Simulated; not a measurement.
# Tl2Cl2, r2SCAN: a self-consistent calculation at fixed positions

Program: an electronic-structure code (development build), plane waves with its own PAW datasets. The cell is a known structure type with other elements put in, at an estimated volume, with no exact symmetry. It was generated, and needn't be a real material.

## Input

Lengths are in Å, energies in eV and positions fractional. Keys for the starting density, mixing and convergence are left out.

```yaml
crystal:
  lattice:
    - [7.44223646, 0.01566525, 0.0116254]
    - [0.00783312, 3.68142563, 0.03012342]
    - [0.0058127, 0.03012342, 3.69958559]
  atoms:
    - { symbol: Tl, position: [0.999604, 0.96823, 0.980959] }
    - { symbol: Tl, position: [0.488662, 0.950889, 0.957532] }
    - { symbol: Cl, position: [0.232133, 0.463999, 0.538034] }
    - { symbol: Cl, position: [0.784297, 0.517559, 0.50368] }
kpoints:
  mp_grid: { grid: [3, 5, 5], shift: [0.0, 0.5, 0.0] }
magnetization:
  spin_polarized: false
scf:
  occupations: { method: fermi_dirac, width: 0.0303 }
  lower_state_search: "off"
hamiltonian:
  pseudopotentials: { kind: paw }
  xc: r2scan
basis:
  ecutwfc: 500
```

## Result

- Free energy: -25088.5111 eV per cell, -6272.1278 eV per atom (its zero depends on the PAW datasets)
- Energy extrapolated to zero smearing: -25088.5111 eV per cell
- Valence electrons: 40
- k-points at the start of the run: 38
- Spin: not polarised

Electrons near each atom are the smooth valence density's integral over a sphere (radii in Å: Tl 1.40, Cl 1.28). The spheres may overlap, only waves up to 11 Å⁻¹ are summed, and the values aren't ionic charges.

| Atom | Electrons |
|---|---|
| Tl 1 | 11.21 |
| Tl 2 | 11.14 |
| Cl 3 | 6.23 |
| Cl 4 | 6.22 |

Long-wave Fourier components of the smooth valence density, as the integral over the cell of the density times exp(-iG·r), in electrons:

| h k l | d, Å | Re | Im |
|---|---|---|---|
| 1 0 0 | 7.442 | 2.14 | -0.88 |
| 2 0 0 | 3.721 | 8.10 | 2.10 |
| 0 0 1 | 3.699 | 7.44 | 4.33 |
| 0 1 0 | 3.681 | 7.22 | 3.64 |
| 1 0 1 | 3.317 | -0.02 | -1.53 |
| 1 0 -1 | 3.308 | -2.02 | 0.41 |
| 1 1 0 | 3.305 | -2.20 | -1.31 |
| 1 -1 0 | 3.294 | 0.15 | 0.28 |
| 0 1 1 | 2.631 | 16.4 | 4.65 |
| 2 0 1 | 2.627 | 16.8 | 1.76 |
| 2 1 0 | 2.622 | 16.2 | 3.53 |
| 2 0 -1 | 2.619 | 16.9 | -1.26 |
| 2 -1 0 | 2.611 | 17.1 | -3.02 |
| 0 1 -1 | 2.588 | 16.9 | 1.72 |

This state isn't known to be the ground state.
